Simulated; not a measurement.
# CoCl2Zn3Ag3, a composed functional: a self-consistent calculation at fixed positions

Program: an electronic-structure code (development build), plane waves with its own PAW datasets. The cell is a stack of two films. It was generated, and needn't be a real material.

## Input

Lengths are in Å, energies in eV and positions fractional. Keys for the starting density, mixing and convergence are left out.

```yaml
crystal:
  lattice:
    - [3.370456, -0.004372, 0.025835]
    - [-0.904532, 3.081804, 0.013479]
    - [0.123081, 0.104585, 15.487207]
  atoms:
    - { symbol: Co, position: [0.271205, 0.973723, 0.198778] }
    - { symbol: Cl, position: [0.620302, 0.66225, 0.097986] }
    - { symbol: Cl, position: [0.928317, 0.304427, 0.293338] }
    - { symbol: Zn, position: [0.539861, 0.020739, 0.559617] }
    - { symbol: Zn, position: [0.540375, 0.039468, 0.74357] }
    - { symbol: Zn, position: [0.551363, 0.036087, 0.926694] }
    - { symbol: Ag, position: [0.050306, 0.534734, 0.471914] }
    - { symbol: Ag, position: [0.037907, 0.518385, 0.650686] }
    - { symbol: Ag, position: [0.028269, 0.52591, 0.835146] }
kpoints:
  mp_grid: { grid: [6, 6, 2], shift: [0.5, 0.0, 0.5] }
magnetization:
  spin_polarized: false
scf:
  occupations: { method: fermi_dirac }
  lower_state_search: "off"
hamiltonian:
  pseudopotentials: { kind: paw }
  xc: { exchange: r2scan, correlation: pbe }
basis:
  ecutwfc: 500
```

## Result

- Free energy: -40082.7078 eV per cell, -4453.6342 eV per atom (its zero depends on the PAW datasets)
- Energy extrapolated to zero smearing: -40082.5878 eV per cell
- Valence electrons: 124
- k-points at the start of the run: 36
- Spin: not polarised

Electrons near each atom are the smooth valence density's integral over a sphere (radii in Å: Co 1.39, Cl 1.28, Zn 1.40, Ag 1.40). The spheres may overlap, only waves up to 11 Å⁻¹ are summed, and the values aren't ionic charges.

| Atom | Electrons |
|---|---|
| Co 1 | 16.21 |
| Cl 2 | 6.24 |
| Cl 3 | 6.26 |
| Zn 4 | 11.62 |
| Zn 5 | 11.60 |
| Zn 6 | 11.17 |
| Ag 7 | 18.11 |
| Ag 8 | 18.39 |
| Ag 9 | 18.35 |

Long-wave Fourier components of the smooth valence density, as its integral over the cell times exp(-iG·r), in electrons:

| h k l | d, Å | Re | Im |
|---|---|---|---|
| 0 0 1 | 15.485 | -11.6 | 22.9 |
| 0 0 2 | 7.742 | -9.85 | -7.10 |
| 0 0 3 | 5.162 | -26.0 | 13.5 |
| 0 0 4 | 3.871 | 1.49 | 13.5 |
| 1 0 0 | 3.232 | 12.3 | -11.0 |
| 1 0 1 | 3.176 | -25.4 | 6.75 |
| 1 0 -1 | 3.152 | -6.41 | -1.47 |
| 0 0 5 | 3.097 | -2.36 | -12.0 |
| 0 1 0 | 3.080 | -3.54 | 2.98 |
| 0 1 1 | 3.029 | 16.5 | -12.6 |
| 0 1 -1 | 3.014 | 13.7 | 14.4 |
| 1 0 2 | 3.003 | -9.45 | 17.0 |
| 1 0 -2 | 2.963 | 2.69 | 0.60 |
| 0 1 2 | 2.876 | -3.34 | -6.01 |

This state isn't known to be the ground state.
